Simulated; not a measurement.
# H4K2N2, PBE: a self-consistent calculation at fixed positions

Program: an electronic-structure code (development build), plane waves with its own PAW datasets. The cell is strained, with displaced atoms. It was generated, and needn't be a real material.

## Input

Lengths are in Å, energies in eV and positions fractional. Keys for the starting density, mixing and convergence are left out.

```yaml
crystal:
  lattice:
    - [4.578425, -0.011798, -0.00514]
    - [-0.010044, 3.880494, 0.00188]
    - [-0.634771, 0.004599, 6.248751]
  atoms:
    - { symbol: H, position: [0.28846, 0.047781, 0.896188] }
    - { symbol: H, position: [0.717141, 0.561562, 0.119755] }
    - { symbol: H, position: [0.706006, 0.964101, 0.111285] }
    - { symbol: H, position: [0.26911, 0.463184, 0.87746] }
    - { symbol: K, position: [0.23692, 0.245386, 0.292625] }
    - { symbol: K, position: [0.782384, 0.744554, 0.69126] }
    - { symbol: "N", position: [0.296991, 0.248875, 0.779104] }
    - { symbol: "N", position: [0.710922, 0.736199, 0.216116] }
kpoints:
  mp_grid: { grid: [4, 5, 3], shift: [0.5, 0.0, 0.0] }
magnetization:
  spin_polarized: false
scf:
  occupations: { method: fermi_dirac }
  lower_state_search: "off"
hamiltonian:
  pseudopotentials: { kind: paw }
  xc: pbe
basis:
  ecutwfc: 420
```

## Result

- Free energy: -3909.2108 eV per cell, -488.6514 eV per atom (its zero depends on the PAW datasets)
- Energy extrapolated to zero smearing: -3909.2108 eV per cell
- Valence electrons: 32
- k-points at the start of the run: 30
- Spin: not polarised

Electrons near each atom are the smooth valence density's integral over a sphere (radii in Å: H 0.66, K 1.40, N 1.02). The spheres may overlap, only waves up to 11 Å⁻¹ are summed, and the values aren't ionic charges.

| Atom | Electrons |
|---|---|
| H 1 | 0.89 |
| H 2 | 1.20 |
| H 3 | 0.85 |
| H 4 | 0.92 |
| K 5 | 7.84 |
| K 6 | 7.83 |
| N 7 | 5.09 |
| N 8 | 5.22 |

Long-wave Fourier components of the smooth valence density, as its integral over the cell times exp(-iG·r), in electrons:

| h k l | d, Å | Re | Im |
|---|---|---|---|
| 0 0 1 | 6.248 | -0.32 | -0.24 |
| 1 0 0 | 4.554 | -1.11 | -0.05 |
| 0 1 0 | 3.881 | -0.34 | 0.07 |
| 1 0 -1 | 3.874 | 0.34 | -0.97 |
| 1 0 1 | 3.514 | -3.07 | 0.09 |
| 0 1 1 | 3.298 | -2.16 | -0.41 |
| 0 1 -1 | 3.295 | 2.24 | -0.36 |
| 0 0 2 | 3.124 | -15.0 | -1.07 |
| 1 -1 0 | 2.961 | 17.3 | -1.34 |
| 1 1 0 | 2.946 | -17.3 | 0.14 |
| 1 -1 -1 | 2.748 | -4.05 | 0.71 |
| 1 1 -1 | 2.735 | 4.50 | -0.38 |
| 1 0 -2 | 2.708 | -9.17 | 0.97 |
| 1 -1 1 | 2.609 | 1.35 | -0.13 |

This state isn't known to be the ground state.
